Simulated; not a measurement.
# In2Au4Pr2, r2SCAN: a self-consistent calculation at fixed positions

Program: an electronic-structure code (development build), plane waves with its own PAW datasets. The cell is strained, with displaced atoms. It was generated, and needn't be a real material.

## Input

Lengths are in Å, energies in eV and positions fractional. Keys for the starting density, mixing and convergence are left out.

```yaml
crystal:
  lattice:
    - [-3.483196, 6.963049, 3.481022]
    - [3.482378, -0.001003, 3.482209]
    - [3.482719, 3.481957, -0.001343]
  atoms:
    - { symbol: In, position: [0.008595, 0.95955, 0.018549] }
    - { symbol: In, position: [0.491552, 0.515318, 0.01058] }
    - { symbol: Au, position: [0.111906, 0.350557, 0.268184] }
    - { symbol: Au, position: [0.61994, 0.874743, 0.228923] }
    - { symbol: Au, position: [0.389413, 0.119868, 0.735118] }
    - { symbol: Au, position: [0.878176, 0.620461, 0.721756] }
    - { symbol: Pr, position: [0.25022, 0.771962, 0.477976], spin: 2.0 }
    - { symbol: Pr, position: [0.764261, 0.267034, 0.466843], spin: -2.0 }
kpoints:
  mp_grid: { grid: [3, 4, 5], shift: [0.0, 0.5, 0.0] }
magnetization:
  spin_polarized: true
scf:
  occupations: { method: fermi_dirac }
hamiltonian:
  pseudopotentials: { kind: paw }
  xc: r2scan
basis:
  ecutwfc: 500
```

## Result

- Free energy: -77780.5291 eV per cell, -9722.5661 eV per atom (its zero depends on the PAW datasets)
- Energy extrapolated to zero smearing: -77780.4346 eV per cell
- Valence electrons: 128
- k-points at the start of the run: 30
- Spin: collinear
- Total spin moment of the cell: about 0.1 μB

Electrons near each atom are the smooth valence density's integral over a sphere (radii in Å: In 1.40, Au 1.40, Pr 1.40). The spheres may overlap, only waves up to 11 Å⁻¹ are summed, and the values aren't ionic charges. The spin moments are the program's own, from other spheres that don't overlap.

| Atom | Electrons | Spin moment, μB |
|---|---|---|
| In 1 | 11.52 | 0.00 |
| In 2 | 11.49 | 0.00 |
| Au 3 | 18.02 | 0.00 |
| Au 4 | 17.94 | 0.00 |
| Au 5 | 17.97 | 0.00 |
| Au 6 | 17.98 | 0.00 |
| Pr 7 | 10.53 | 2.10 |
| Pr 8 | 10.54 | -2.06 |

Long-wave Fourier components of the smooth valence density, as its integral over the cell times exp(-iG·r), in electrons:

| h k l | d, Å | Re | Im |
|---|---|---|---|
| 1 0 0 | 8.041 | 0.76 | 0.28 |
| 0 1 0 | 4.200 | 1.74 | 1.89 |
| 1 0 1 | 4.200 | -3.92 | -1.35 |
| 0 1 1 | 4.200 | 1.08 | 3.21 |
| 0 0 1 | 4.022 | -0.44 | -4.49 |
| 1 -1 0 | 4.022 | 0.68 | -2.59 |
| 2 0 0 | 4.021 | 9.48 | 1.39 |
| 1 1 1 | 4.020 | 1.97 | -0.35 |
| 1 -1 -1 | 3.483 | -22.0 | 5.49 |
| 1 1 0 | 3.483 | -22.3 | -3.86 |
| 2 0 1 | 3.482 | -22.1 | -4.34 |
| 1 0 -1 | 3.196 | -3.77 | 2.14 |
| 2 -1 0 | 3.196 | 0.27 | -3.83 |
| 2 1 1 | 3.195 | 1.29 | 2.77 |

This state isn't known to be the ground state. An open f shell has many self-consistent states, and a run often ends in a higher one.
